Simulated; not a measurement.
# NaCrSe2, HSE06: a self-consistent calculation at fixed positions

Program: an electronic-structure code (development build), plane waves with its own PAW datasets. The cell matches entry 9012111 of the Crystallography Open Database, at 1.021 times its volume per atom.

## Input

Lengths are in Å, energies in eV and positions fractional. Keys for the starting density, mixing and convergence are left out.

```yaml
crystal:
  lattice:
    - [1.878925, 3.254388, 0.0]
    - [-1.878925, 3.254388, 0.0]
    - [0.0, -2.169592, 6.845213]
  atoms:
    - { symbol: Na, position: [0.5, 0.5, 0.5] }
    - { symbol: Cr, position: [0.0, 0.0, 0.0] }
    - { symbol: Se, position: [0.2656, 0.2656, 0.7968] }
    - { symbol: Se, position: [0.7344, 0.7344, 0.2032] }
kpoints:
  mp_grid: { grid: [3, 3, 2], shift: [0, 0, 0] }
magnetization:
  spin_polarized: false
scf:
  occupations: { method: methfessel_paxton, width: 0.0178 }
hamiltonian:
  pseudopotentials: { kind: paw }
  xc: hse06
basis:
  ecutwfc: 420
```

## Result

The hybrid ran on the mesh above. Its free energy and density were then corrected to a 6×6×3 mesh, by adding the change that a PBE run showed between the two meshes.

- Free energy: -15805.3873 eV per cell, -3951.3468 eV per atom (its zero depends on the PAW datasets)
- Valence electrons: 55
- k-points at the start of the run: 8
- Spin: not polarised

Electrons near each atom are the smooth valence density's integral over a sphere (radii in Å: Na 1.40, Cr 1.40, Se 1.40). The spheres may overlap, only waves up to 11 Å⁻¹ are summed, and the values aren't ionic charges.

| Atom | Electrons |
|---|---|
| Na 1 | 8.29 |
| Cr 2 | 13.14 |
| Se 3 | 15.12 |
| Se 4 | 15.12 |

Long-wave Fourier components of the smooth valence density, as its integral over the cell times exp(-iG·r), in electrons:

| h k l | d, Å | Re | Im |
|---|---|---|---|
| 0 0 1 | 6.845 | 13.0 | 0.00 |
| 0 0 2 | 3.423 | -2.63 | 0.00 |
| 1 1 -1 | 3.214 | 0.68 | 0.00 |
| 0 1 0 | 3.214 | 0.63 | 0.00 |
| 1 0 0 | 3.214 | 0.63 | 0.00 |
| 1 1 0 | 3.102 | -5.62 | 0.00 |
| 0 1 -1 | 3.102 | -5.68 | 0.00 |
| 1 0 -1 | 3.102 | -5.68 | 0.00 |
| 1 1 -2 | 2.749 | 34.1 | 0.00 |
| 0 1 1 | 2.749 | 34.1 | 0.00 |
| 1 0 1 | 2.749 | 34.1 | 0.00 |
| 1 1 1 | 2.551 | -6.93 | 0.00 |
| 0 1 -2 | 2.551 | -7.03 | 0.00 |
| 1 0 -2 | 2.551 | -7.03 | 0.00 |

This state isn't known to be the ground state.
